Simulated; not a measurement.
# I6RhMnBr, a composed functional: a self-consistent calculation at fixed positions

Program: an electronic-structure code (development build), plane waves with its own PAW datasets. The cell is a crystal's, with a point defect. It was generated, and needn't be a real material.

## Input

Lengths are in Å, energies in eV and positions fractional. Keys for the starting density, mixing and convergence are left out.

```yaml
crystal:
  lattice:
    - [7.754842, -0.020906, -0.079978]
    - [-3.895526, 6.790136, -0.01633]
    - [-0.06246, -4.580386, 7.236611]
  atoms:
    - { symbol: I, position: [0.255687, 0.876623, 0.774338] }
    - { symbol: I, position: [0.877449, 0.13096, 0.763283] }
    - { symbol: I, position: [0.648011, 0.516259, 0.778892] }
    - { symbol: I, position: [0.771272, 0.108552, 0.251886] }
    - { symbol: I, position: [0.142456, 0.901571, 0.249999] }
    - { symbol: I, position: [0.367941, 0.51423, 0.227304] }
    - { symbol: Rh, position: [0.024037, 0.021311, 0.003111] }
    - { symbol: Mn, position: [0.479963, 0.976798, 0.503783] }
    - { symbol: Br, position: [0.755987, 0.57106, 0.399885] }
kpoints:
  mp_grid: { grid: [3, 3, 3], shift: [0.0, 0.0, 0.5] }
magnetization:
  spin_polarized: false
scf:
  occupations: { method: gaussian, width: 0.0446 }
  lower_state_search: "off"
hamiltonian:
  pseudopotentials: { kind: paw }
  xc:
    exchange: { pbe: { weight: 1.0, kappa: 0.473, mu: 0.1855 } }
    correlation: pbe
total_charge: 1
basis:
  ecutwfc: 420
```

## Result

- Free energy: -57848.3422 eV per cell, -6427.5936 eV per atom (its zero depends on the PAW datasets)
- Energy extrapolated to zero smearing: -57848.3301 eV per cell
- Valence electrons: 140
- k-points at the start of the run: 14
- Spin: not polarised

Electrons near each atom are the smooth valence density's integral over a sphere (radii in Å: I 1.40, Rh 1.40, Mn 1.40, Br 1.40). The spheres may overlap, only waves up to 11 Å⁻¹ are summed, and the values aren't ionic charges.

| Atom | Electrons |
|---|---|
| I 1 | 14.87 |
| I 2 | 14.87 |
| I 3 | 14.86 |
| I 4 | 14.85 |
| I 5 | 14.87 |
| I 6 | 14.85 |
| Rh 7 | 15.71 |
| Mn 8 | 13.67 |
| Br 9 | 5.76 |

Long-wave Fourier components of the smooth valence density, as its integral over the cell times exp(-iG·r), in electrons:

| h k l | d, Å | Re | Im |
|---|---|---|---|
| 0 0 1 | 7.197 | 5.20 | -3.71 |
| 0 1 -1 | 6.499 | 2.37 | -4.76 |
| 1 -1 0 | 6.458 | 4.94 | -1.95 |
| 1 0 0 | 6.364 | 4.29 | 1.36 |
| 1 0 -1 | 5.770 | 36.6 | -5.14 |
| 0 1 0 | 5.698 | 36.9 | 3.82 |
| 1 -1 1 | 5.697 | 39.5 | -2.06 |
| 0 1 -2 | 4.258 | 13.1 | 1.02 |
| 1 -1 -1 | 4.235 | 14.0 | 6.24 |
| 1 0 1 | 4.154 | 12.4 | -5.33 |
| 1 -2 1 | 3.914 | -9.33 | -6.35 |
| 1 1 -1 | 3.895 | -1.20 | 2.72 |
| 2 -1 0 | 3.877 | -4.44 | 5.13 |
| 1 0 -2 | 3.676 | 5.70 | -3.19 |

This state isn't known to be the ground state.
